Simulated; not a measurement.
# I2Er2O2, r2SCAN: a self-consistent calculation at fixed positions

Program: an electronic-structure code (development build), plane waves with its own PAW datasets. The cell is a known structure type with other elements put in, at an estimated volume. It was generated, and needn't be a real material.

## Input

Lengths are in Å, energies in eV and positions fractional. Keys for the starting density, mixing and convergence are left out.

```yaml
crystal:
  lattice:
    - [3.96777148, 0.0, 0.0]
    - [0.0, 3.96777148, 0.0]
    - [0.0, 0.0, 9.10480455]
  atoms:
    - { symbol: I, position: [0.25, 0.25, 0.649] }
    - { symbol: I, position: [0.75, 0.75, 0.351] }
    - { symbol: Er, position: [0.25, 0.25, 0.206] }
    - { symbol: Er, position: [0.75, 0.75, 0.794] }
    - { symbol: O, position: [0.75, 0.25, 0.0] }
    - { symbol: O, position: [0.25, 0.75, 0.0] }
kpoints:
  mp_grid: { grid: [5, 5, 2], shift: [0.0, 0.0, 0.0] }
magnetization:
  spin_polarized: true
scf:
  occupations: { method: fermi_dirac, width: 0.0104 }
hamiltonian:
  pseudopotentials: { kind: paw }
  xc: r2scan
basis:
  ecutwfc: 500
```

## Result

- Free energy: -40396.9332 eV per cell, -6732.8222 eV per atom (its zero depends on the PAW datasets)
- Energy extrapolated to zero smearing: -40396.9317 eV per cell
- Valence electrons: 90
- k-points at the start of the run: 26 (the crystal's symmetry wasn't imposed)
- Spin: collinear
- Total spin moment of the cell: about 6.0 μB

Electrons near each atom are the smooth valence density's integral over a sphere (radii in Å: I 1.40, Er 1.40, O 0.95). The spheres may overlap, only waves up to 11 Å⁻¹ are summed, and the values aren't ionic charges. The spin moments are the program's own, from other spheres that don't overlap.

| Atom | Electrons | Spin moment, μB |
|---|---|---|
| I 1 | 15.24 | -0.01 |
| I 2 | 15.24 | -0.01 |
| Er 3 | 19.68 | 2.64 |
| Er 4 | 19.68 | 2.64 |
| O 5 | 5.42 | 0.43 |
| O 6 | 5.42 | 0.43 |

Long-wave Fourier components of the smooth valence density, as the integral over the cell of the density times exp(-iG·r), in electrons:

| h k l | d, Å | Re | Im |
|---|---|---|---|
| 0 0 1 | 9.105 | 4.41 | 0.00 |
| 0 0 2 | 4.552 | -26.8 | 0.00 |
| 0 1 1 | 3.637 | -12.0 | 0.00 |
| 0 1 -1 | 3.637 | 12.0 | 0.00 |
| 1 0 1 | 3.637 | -12.0 | 0.00 |
| 1 0 -1 | 3.637 | 12.0 | 0.00 |
| 0 0 3 | 3.035 | 7.11 | 0.00 |
| 0 1 2 | 2.991 | -34.4 | -0.02 |
| 0 1 -2 | 2.991 | 34.4 | 0.02 |
| 1 0 2 | 2.991 | -34.4 | 0.02 |
| 1 0 -2 | 2.991 | 34.4 | -0.02 |
| 1 1 0 | 2.806 | -38.1 | 0.00 |
| 1 -1 0 | 2.806 | 38.1 | -0.01 |
| 1 1 1 | 2.681 | 11.8 | 0.00 |

This state isn't known to be the ground state. An open f shell has many self-consistent states, and a run often ends in a higher one.
